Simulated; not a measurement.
# Ge2Ti2Y2, a composed functional: a self-consistent calculation at fixed positions

Program: an electronic-structure code (development build), plane waves with its own PAW datasets. The cell matches entry 1521602 of the Crystallography Open Database, at 0.994 times its volume per atom.

## Input

Lengths are in Å, energies in eV and positions fractional. Keys for the starting density, mixing and convergence are left out.

```yaml
crystal:
  lattice:
    - [0.0, 4.040576, 0.0]
    - [4.040576, 0.0, 0.0]
    - [2.020288, 2.020288, -7.613128]
  atoms:
    - { symbol: Ge, position: [0.136, 0.136, 0.728], spin: 0.0 }
    - { symbol: Ge, position: [0.864, 0.864, 0.272], spin: 0.0 }
    - { symbol: Ti, position: [0.5, 0.0, 0.0], spin: 1.0 }
    - { symbol: Ti, position: [0.0, 0.5, 0.0], spin: 1.0 }
    - { symbol: "Y", position: [0.333, 0.333, 0.334], spin: 0.0 }
    - { symbol: "Y", position: [0.667, 0.667, 0.666], spin: 0.0 }
kpoints:
  mp_grid: { grid: [3, 3, 1], shift: [0, 0, 0] }
magnetization:
  spin_polarized: true
scf:
  occupations: { method: gaussian, width: 0.0118 }
hamiltonian:
  pseudopotentials: { kind: paw }
  xc:
    exchange: pbe
    correlation: pbe
    exx: { coeff: 0.324, omega: 0.287 }
basis:
  ecutwfc: 420
```

## Result

The hybrid ran on the mesh above. Its density was then corrected to a 5×5×3 mesh, by adding the change that a PBE run showed between the two meshes.

- Free energy: -21298.6091 eV per cell, -3549.7682 eV per atom (its zero depends on the PAW datasets)
- Energy extrapolated to zero smearing: -21298.6091 eV per cell
- Valence electrons: 74
- k-points at the start of the run: 4
- Spin: collinear
- Total spin moment of the cell: about 3.7 μB

Electrons near each atom are the smooth valence density's integral over a sphere (radii in Å: Ge 1.40, Ti 1.40, Y 1.40). The spheres may overlap, only waves up to 11 Å⁻¹ are summed, and the values aren't ionic charges. The spin moments are the program's own, from other spheres that don't overlap.

| Atom | Electrons | Spin moment, μB |
|---|---|---|
| Ge 1 | 13.17 | -0.04 |
| Ge 2 | 13.17 | -0.04 |
| Ti 3 | 10.77 | 1.31 |
| Ti 4 | 10.77 | 1.31 |
| Y 5 | 8.90 | 0.20 |
| Y 6 | 8.90 | 0.20 |

Long-wave Fourier components of the smooth valence density, as its integral over the cell times exp(-iG·r), in electrons:

| h k l | d, Å | Re | Im |
|---|---|---|---|
| 0 0 1 | 7.613 | 8.66 | 0.00 |
| 0 1 0 | 3.905 | 7.71 | 0.00 |
| 0 1 1 | 3.905 | 7.72 | 0.00 |
| 1 0 0 | 3.905 | 7.71 | 0.00 |
| 1 0 1 | 3.905 | 7.72 | 0.00 |
| 0 0 2 | 3.807 | -10.6 | 0.00 |
| 0 1 2 | 3.161 | -5.85 | 0.00 |
| 0 1 -1 | 3.161 | -5.84 | 0.00 |
| 1 0 2 | 3.161 | -5.85 | 0.00 |
| 1 0 -1 | 3.161 | -5.84 | 0.00 |
| 1 1 1 | 2.857 | 14.9 | 0.00 |
| 1 -1 0 | 2.857 | 14.9 | 0.00 |
| 1 1 0 | 2.675 | -20.1 | 0.00 |
| 1 1 2 | 2.675 | -20.1 | 0.00 |

This state isn't known to be the ground state.
